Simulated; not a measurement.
# O2Cl2V2, PBE with spin-orbit coupling: a self-consistent calculation at fixed positions

Program: an electronic-structure code (development build), plane waves with its own PAW datasets. The cell is a known structure type with other elements put in, at an estimated volume. It was generated, and needn't be a real material.

## Input

Lengths are in Å, energies in eV and positions fractional. Keys for the starting density, mixing and convergence are left out.

```yaml
crystal:
  lattice:
    - [3.713168, 0.0, 0.0]
    - [0.0, 3.296344, 0.0]
    - [0.0, 0.0, 7.890238]
  atoms:
    - { symbol: O, position: [0.75, 0.75, 0.9446] }
    - { symbol: O, position: [0.25, 0.25, 0.0554] }
    - { symbol: Cl, position: [0.25, 0.25, 0.66804] }
    - { symbol: Cl, position: [0.75, 0.75, 0.33196] }
    - { symbol: V, position: [0.25, 0.75, 0.88068], spin: 2, spin_axis: [1.0, 0.0, 0.0] }
    - { symbol: V, position: [0.75, 0.25, 0.11932], spin: 2, spin_axis: [1.0, 0.0, 0.0] }
kpoints:
  mp_grid: { grid: [5, 6, 3], shift: [0.5, 0.0, 0.5] }
magnetization:
  noncollinear: true
  spin_orbit: true
scf:
  occupations: { method: fermi_dirac }
hamiltonian:
  pseudopotentials: { kind: paw_fr }
  xc: pbe
basis:
  ecutwfc: 420
```

## Result

- Free energy: -9124.6920 eV per cell, -1520.7820 eV per atom (its zero depends on the PAW datasets)
- Energy extrapolated to zero smearing: -9124.6191 eV per cell
- Valence electrons: 52
- k-points at the start of the run: 24
- Spin: spinor wavefunctions
- Total spin moment of the cell: about (4.0, 0.0, 0.0) μB

Electrons near each atom are the smooth valence density's integral over a sphere (radii in Å: O 0.95, Cl 1.28, V 1.40). The spheres may overlap, only waves up to 11 Å⁻¹ are summed, and the values aren't ionic charges. The spin moments are the program's own, under a smooth weight round each atom that overlaps its neighbours', so an atom can show some of a neighbour's spin and they needn't add up to the total.

| Atom | Electrons | Spin moment (x, y, z), μB |
|---|---|---|
| O 1 | 5.76 | 0.29, 0.00, 0.00 |
| O 2 | 5.76 | 0.29, 0.00, 0.00 |
| Cl 3 | 6.28 | 0.05, 0.00, 0.00 |
| Cl 4 | 6.28 | 0.05, 0.00, 0.00 |
| V 5 | 12.67 | 1.70, 0.00, 0.00 |
| V 6 | 12.67 | 1.70, 0.00, 0.00 |

Long-wave Fourier components of the smooth valence density, as its integral over the cell times exp(-iG·r), in electrons:

| h k l | d, Å | Re | Im |
|---|---|---|---|
| 0 0 1 | 7.890 | 22.0 | 0.00 |
| 0 0 2 | 3.945 | 4.30 | 0.00 |
| 1 0 1 | 3.360 | 15.9 | 0.00 |
| 1 0 -1 | 3.360 | -15.9 | 0.00 |
| 0 1 1 | 3.042 | -8.16 | 0.00 |
| 0 1 -1 | 3.042 | 8.16 | 0.00 |
| 1 0 2 | 2.704 | 5.00 | 0.00 |
| 1 0 -2 | 2.704 | -5.00 | 0.00 |
| 0 0 3 | 2.630 | 0.34 | 0.00 |
| 0 1 2 | 2.530 | -24.0 | 0.00 |
| 0 1 -2 | 2.530 | 24.0 | 0.00 |
| 1 1 0 | 2.465 | 1.55 | 0.00 |
| 1 -1 0 | 2.465 | -1.55 | 0.00 |
| 1 1 1 | 2.353 | 5.21 | 0.00 |

This state isn't known to be the ground state.
